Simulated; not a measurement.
# Au2Sn2Lu2, PBE: a self-consistent calculation at fixed positions

Program: an electronic-structure code (development build), plane waves with its own PAW datasets. The cell is a known structure type with other elements put in, then strained and with its atoms displaced. It was generated, and needn't be a real material.

## Input

Lengths are in Å, energies in eV and positions fractional. Keys for the starting density, mixing and convergence are left out.

```yaml
crystal:
  lattice:
    - [-2.347404, 3.600556, 3.965356]
    - [4.573663, -0.001747, -0.06857]
    - [2.34465, 3.573262, -3.942029]
  atoms:
    - { symbol: Au, position: [0.928971, 0.666124, 0.555544] }
    - { symbol: Au, position: [0.452608, 0.682795, 0.129317] }
    - { symbol: Sn, position: [0.31723, 0.999833, 0.279102] }
    - { symbol: Sn, position: [0.724134, 0.997871, 0.680754] }
    - { symbol: Lu, position: [0.286624, 0.244319, 0.725724] }
    - { symbol: Lu, position: [0.904658, 0.38554, 0.118582] }
kpoints:
  mp_grid: { grid: [4, 5, 4], shift: [0.0, 0.0, 0.0] }
magnetization:
  spin_polarized: false
scf:
  occupations: { method: fermi_dirac }
  lower_state_search: "off"
hamiltonian:
  pseudopotentials: { kind: paw }
  xc: pbe
basis:
  ecutwfc: 420
```

## Result

- Free energy: -67814.6692 eV per cell, -11302.4449 eV per atom (its zero depends on the PAW datasets)
- Energy extrapolated to zero smearing: -67814.6177 eV per cell
- Valence electrons: 116
- k-points at the start of the run: 42
- Spin: not polarised

Electrons near each atom are the smooth valence density's integral over a sphere (radii in Å: Au 1.40, Sn 1.40, Lu 1.40). The spheres may overlap, only waves up to 11 Å⁻¹ are summed, and the values aren't ionic charges.

| Atom | Electrons |
|---|---|
| Au 1 | 18.07 |
| Au 2 | 18.08 |
| Sn 3 | 12.67 |
| Sn 4 | 12.50 |
| Lu 5 | 22.89 |
| Lu 6 | 22.83 |

Long-wave Fourier components of the smooth valence density, as the integral over the cell of the density times exp(-iG·r), in electrons:

| h k l | d, Å | Re | Im |
|---|---|---|---|
| 1 0 0 | 5.309 | 5.56 | -5.83 |
| 0 0 1 | 5.274 | 1.68 | -0.31 |
| 1 -1 -1 | 4.002 | -17.5 | -9.89 |
| 1 0 -1 | 3.918 | -10.8 | -1.53 |
| 0 1 0 | 3.898 | -7.04 | -7.08 |
| 1 -1 0 | 3.857 | -5.43 | -2.08 |
| 0 1 1 | 3.854 | 1.47 | 2.51 |
| 1 0 1 | 3.587 | -3.07 | 1.15 |
| 2 -1 -1 | 2.789 | -20.4 | -1.71 |
| 1 -1 -2 | 2.778 | -26.1 | -13.4 |
| 1 1 0 | 2.718 | -26.0 | -14.0 |
| 0 1 -1 | 2.710 | -23.9 | -16.9 |
| 2 -1 0 | 2.676 | -28.0 | -38.1 |
| 0 1 2 | 2.666 | -16.7 | 36.9 |

This state isn't known to be the ground state.
